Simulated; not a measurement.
# O6NiSr2Mo, a composed functional: a self-consistent calculation at fixed positions

Program: an electronic-structure code (development build), plane waves with its own PAW datasets. The cell is a slab in vacuum. It was generated, and needn't be a real material.

## Input

Lengths are in Å, energies in eV and positions fractional. Keys for the starting density, mixing and convergence are left out.

```yaml
crystal:
  lattice:
    - [5.495023, 0.0, 0.0]
    - [2.70641, 4.886667, 0.0]
    - [0.0, 0.0, 20.50768379]
  atoms:
    - { symbol: O, position: [0.387117, 0.872096, 0.47637736] }
    - { symbol: O, position: [0.524203, 0.56768, 0.58395598] }
    - { symbol: O, position: [0.059291, 0.530287, 0.58552121] }
    - { symbol: O, position: [0.870014, 0.868467, 0.47634382] }
    - { symbol: O, position: [0.869949, 0.370332, 0.47151875] }
    - { symbol: O, position: [0.56252, 0.050659, 0.58350477] }
    - { symbol: Ni, position: [0.689879, 0.729338, 0.53301643] }
    - { symbol: Sr, position: [0.342728, 0.382665, 0.47054128] }
    - { symbol: Sr, position: [0.045392, 0.043238, 0.58269501] }
    - { symbol: Mo, position: [0.056855, 0.034182, 0.41447879] }
kpoints:
  mp_grid: { grid: [4, 4, 1], shift: [0.5, 0.5, 0.0] }
magnetization:
  spin_polarized: false
scf:
  occupations: { method: fermi_dirac }
  lower_state_search: "off"
hamiltonian:
  pseudopotentials: { kind: paw }
  xc: { exchange: rpbe, correlation: lda }
efield:
  axis: 3
  dipole_correction: true
basis:
  ecutwfc: 420
```

## Result

- Free energy: -21532.2475 eV per cell, -2153.2248 eV per atom (its zero depends on the PAW datasets)
- Energy extrapolated to zero smearing: -21532.0262 eV per cell
- Valence electrons: 88
- k-points at the start of the run: 8
- Spin: not polarised

Electrons near each atom are the smooth valence density's integral over a sphere (radii in Å: O 0.95, Ni 1.38, Sr 1.40, Mo 1.40). The spheres may overlap, only waves up to 11 Å⁻¹ are summed, and the values aren't ionic charges.

| Atom | Electrons |
|---|---|
| O 1 | 5.66 |
| O 2 | 5.47 |
| O 3 | 5.43 |
| O 4 | 5.62 |
| O 5 | 5.61 |
| O 6 | 5.49 |
| Ni 7 | 18.35 |
| Sr 8 | 8.01 |
| Sr 9 | 7.97 |
| Mo 10 | 12.54 |

Long-wave Fourier components of the smooth valence density, as its integral over the cell times exp(-iG·r), in electrons:

| h k l | d, Å | Re | Im |
|---|---|---|---|
| 0 0 1 | 20.508 | -80.5 | 6.01 |
| 0 0 2 | 10.254 | 60.7 | -10.2 |
| 0 0 3 | 6.836 | -35.3 | 11.1 |
| 0 0 4 | 5.127 | 11.4 | -8.37 |
| 0 1 0 | 4.887 | 8.54 | 12.4 |
| 1 0 0 | 4.807 | 5.01 | 8.58 |
| 1 1 0 | 4.773 | -4.70 | -12.2 |
| 0 1 1 | 4.754 | -11.6 | -17.2 |
| 0 1 -1 | 4.754 | -2.32 | -7.71 |
| 1 0 1 | 4.680 | -8.10 | -14.6 |
| 1 0 -1 | 4.680 | 1.14 | -3.27 |
| 1 1 1 | 4.648 | 4.61 | 4.74 |
| 1 1 -1 | 4.648 | 7.01 | 17.5 |
| 0 1 2 | 4.411 | 11.4 | 20.2 |

This state isn't known to be the ground state.
